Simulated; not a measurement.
# In4Ag2, a composed functional: a self-consistent calculation at fixed positions

Program: an electronic-structure code (development build), plane waves with its own PAW datasets. The cell is strained, with displaced atoms. It was generated, and needn't be a real material.

## Input

Lengths are in Å, energies in eV and positions fractional. Keys for the starting density, mixing and convergence are left out.

```yaml
crystal:
  lattice:
    - [-3.314522, 3.31734, 2.770842]
    - [3.267549, -3.379688, 2.789668]
    - [3.324652, 3.389818, -2.847179]
  atoms:
    - { symbol: In, position: [0.632484, 0.146747, 0.79618] }
    - { symbol: In, position: [0.145523, 0.322903, 0.497994] }
    - { symbol: In, position: [0.347686, 0.850123, 0.183998] }
    - { symbol: In, position: [0.848585, 0.661405, 0.51148] }
    - { symbol: Ag, position: [0.251444, 0.247032, 0.998162] }
    - { symbol: Ag, position: [0.758254, 0.75415, 0.013105] }
kpoints:
  mp_grid: { grid: [3, 3, 2], shift: [0, 0, 0] }
magnetization:
  spin_polarized: false
scf:
  occupations: { method: cold, width: 0.0234 }
hamiltonian:
  pseudopotentials: { kind: paw }
  xc:
    exchange: pbe
    correlation: pbe
    exx: { coeff: 0.337, omega: 0.119 }
basis:
  ecutwfc: 420
```

## Result

The hybrid ran on the mesh above. Its free energy and density were then corrected to a 4×4×4 mesh, by adding the change that a PBE run showed between the two meshes.

- Free energy: -37602.5195 eV per cell, -6267.0866 eV per atom (its zero depends on the PAW datasets)
- Valence electrons: 90
- k-points at the start of the run: 10
- Spin: not polarised

Electrons near each atom are the smooth valence density's integral over a sphere (radii in Å: In 1.40, Ag 1.40). The spheres may overlap, only waves up to 11 Å⁻¹ are summed, and the values aren't ionic charges.

| Atom | Electrons |
|---|---|
| In 1 | 11.47 |
| In 2 | 11.47 |
| In 3 | 11.48 |
| In 4 | 11.47 |
| Ag 5 | 18.29 |
| Ag 6 | 18.29 |

Long-wave Fourier components of the smooth valence density, as its integral over the cell times exp(-iG·r), in electrons:

| h k l | d, Å | Re | Im |
|---|---|---|---|
| 0 0 1 | 4.707 | 18.5 | -0.10 |
| 1 -1 0 | 4.694 | 19.9 | -2.17 |
| 0 1 -1 | 4.328 | -1.26 | 1.33 |
| 1 0 -1 | 4.286 | -1.64 | -0.53 |
| 1 0 0 | 4.233 | 0.10 | -0.56 |
| 0 1 0 | 4.214 | 2.81 | -0.35 |
| 1 -1 1 | 3.353 | 15.9 | -1.91 |
| 1 -1 -1 | 3.296 | 13.4 | 0.29 |
| 1 1 -1 | 2.779 | 4.15 | 1.48 |
| 0 1 -2 | 2.666 | -22.2 | 0.58 |
| 1 -2 1 | 2.644 | 20.3 | -0.61 |
| 1 0 -2 | 2.641 | 18.4 | -0.33 |
| 2 -1 0 | 2.616 | 22.0 | 0.81 |
| 2 -1 -1 | 2.615 | -20.0 | -0.55 |

This state isn't known to be the ground state.
